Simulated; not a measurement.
# HSi2Ga2Ca2, PBE: a self-consistent calculation at fixed positions

Program: an electronic-structure code (development build), plane waves with its own PAW datasets. The cell is a crystal's, with a point defect. It was generated, and needn't be a real material.

## Input

Lengths are in Å, energies in eV and positions fractional. Keys for the starting density, mixing and convergence are left out.

```yaml
crystal:
  lattice:
    - [3.884972, -0.065442, -4.596929]
    - [-1.966997, 3.48514, 0.027627]
    - [3.935026, 0.037734, 4.639924]
  atoms:
    - { symbol: H, position: [0.359144, 0.33801, 0.287546] }
    - { symbol: Si, position: [0.433719, 0.674423, 0.880563] }
    - { symbol: Si, position: [0.935607, 0.659417, 0.391371] }
    - { symbol: Ga, position: [0.052732, 0.301703, 0.61597] }
    - { symbol: Ga, position: [0.541824, 0.338017, 0.141617] }
    - { symbol: Ca, position: [0.008013, 0.003423, 0.002397] }
    - { symbol: Ca, position: [0.50168, 0.998772, 0.489052] }
kpoints:
  mp_grid: { grid: [4, 5, 3], shift: [0.5, 0.5, 0.5] }
magnetization:
  spin_polarized: false
scf:
  occupations: { method: fermi_dirac }
  lower_state_search: "off"
hamiltonian:
  pseudopotentials: { kind: paw }
  xc: pbe
basis:
  ecutwfc: 420
```

## Result

- Free energy: -12489.2166 eV per cell, -1784.1738 eV per atom (its zero depends on the PAW datasets)
- Energy extrapolated to zero smearing: -12489.1851 eV per cell
- Valence electrons: 55
- k-points at the start of the run: 30
- Spin: not polarised

Electrons near each atom are the smooth valence density's integral over a sphere (radii in Å: H 0.66, Si 1.40, Ga 1.40, Ca 1.40). The spheres may overlap, only waves up to 11 Å⁻¹ are summed, and the values aren't ionic charges.

| Atom | Electrons |
|---|---|
| H 1 | 0.75 |
| Si 2 | 3.47 |
| Si 3 | 3.52 |
| Ga 4 | 12.43 |
| Ga 5 | 12.62 |
| Ca 6 | 8.50 |
| Ca 7 | 8.51 |

Long-wave Fourier components of the smooth valence density, as its integral over the cell times exp(-iG·r), in electrons:

| h k l | d, Å | Re | Im |
|---|---|---|---|
| 0 0 1 | 5.528 | -1.65 | -2.64 |
| 1 0 0 | 5.421 | -0.75 | -1.78 |
| 1 0 -1 | 4.617 | -7.82 | -10.4 |
| 1 -1 0 | 3.689 | 3.52 | 0.30 |
| 0 1 -1 | 3.653 | 0.39 | -0.17 |
| 0 1 0 | 3.478 | 2.22 | -15.6 |
| 1 -1 1 | 3.419 | -1.71 | -13.4 |
| 1 0 1 | 3.398 | 1.77 | 15.1 |
| 1 0 -2 | 2.826 | 3.56 | 0.54 |
| 1 -1 -1 | 2.808 | 25.8 | -8.60 |
| 2 0 -1 | 2.783 | -1.12 | 2.19 |
| 0 0 2 | 2.764 | 9.12 | -14.6 |
| 2 -1 0 | 2.749 | 13.0 | 14.2 |
| 1 1 -1 | 2.749 | 8.83 | 14.6 |

This state isn't known to be the ground state.
